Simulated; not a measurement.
# ZnPd3, PBE: a self-consistent calculation at fixed positions

Program: an electronic-structure code (development build), plane waves with its own PAW datasets. The cell is a known structure type with other elements put in, then strained and with its atoms displaced. It was generated, and needn't be a real material.

## Input

Lengths are in Å, energies in eV and positions fractional. Keys for the starting density, mixing and convergence are left out.

```yaml
crystal:
  lattice:
    - [3.879915, 0.006117, 0.01225]
    - [0.006117, 3.930897, 0.00553]
    - [0.01225, 0.00553, 3.904502]
  atoms:
    - { symbol: Zn, position: [0.974391, 0.046815, 0.013147] }
    - { symbol: Pd, position: [0.979515, 0.442338, 0.443845] }
    - { symbol: Pd, position: [0.451506, 0.042568, 0.47086] }
    - { symbol: Pd, position: [0.49352, 0.501857, 0.964987] }
kpoints:
  mp_grid: { grid: [5, 5, 5], shift: [0.0, 0.0, 0.0] }
magnetization:
  spin_polarized: false
scf:
  occupations: { method: fermi_dirac }
  lower_state_search: "off"
hamiltonian:
  pseudopotentials: { kind: paw }
  xc: pbe
basis:
  ecutwfc: 420
```

## Result

- Free energy: -24237.8288 eV per cell, -6059.4572 eV per atom (its zero depends on the PAW datasets)
- Energy extrapolated to zero smearing: -24237.7698 eV per cell
- Valence electrons: 66
- k-points at the start of the run: 63
- Spin: not polarised

Electrons near each atom are the smooth valence density's integral over a sphere (radii in Å: Zn 1.40, Pd 1.40). The spheres may overlap, only waves up to 11 Å⁻¹ are summed, and the values aren't ionic charges.

| Atom | Electrons |
|---|---|
| Zn 1 | 11.56 |
| Pd 2 | 17.53 |
| Pd 3 | 17.46 |
| Pd 4 | 17.36 |

Long-wave Fourier components of the smooth valence density, as its integral over the cell times exp(-iG·r), in electrons:

| h k l | d, Å | Re | Im |
|---|---|---|---|
| 0 1 0 | 3.931 | -4.28 | -11.2 |
| 0 0 1 | 3.904 | -3.52 | -5.08 |
| 1 0 0 | 3.880 | -3.83 | -1.39 |
| 0 1 1 | 2.774 | -5.84 | 2.83 |
| 0 1 -1 | 2.766 | -1.64 | 5.65 |
| 1 1 0 | 2.766 | -1.61 | -6.31 |
| 1 0 1 | 2.761 | -2.53 | -2.12 |
| 1 -1 0 | 2.757 | -1.64 | 0.75 |
| 1 0 -1 | 2.744 | -2.68 | 7.58 |
| 1 1 1 | 2.264 | 29.7 | 9.11 |
| 1 -1 1 | 2.255 | 29.9 | 11.9 |
| 1 1 -1 | 2.250 | 32.7 | -2.06 |
| 1 -1 -1 | 2.249 | 29.8 | 0.60 |
| 0 2 0 | 1.965 | 24.0 | -2.56 |

This state isn't known to be the ground state.
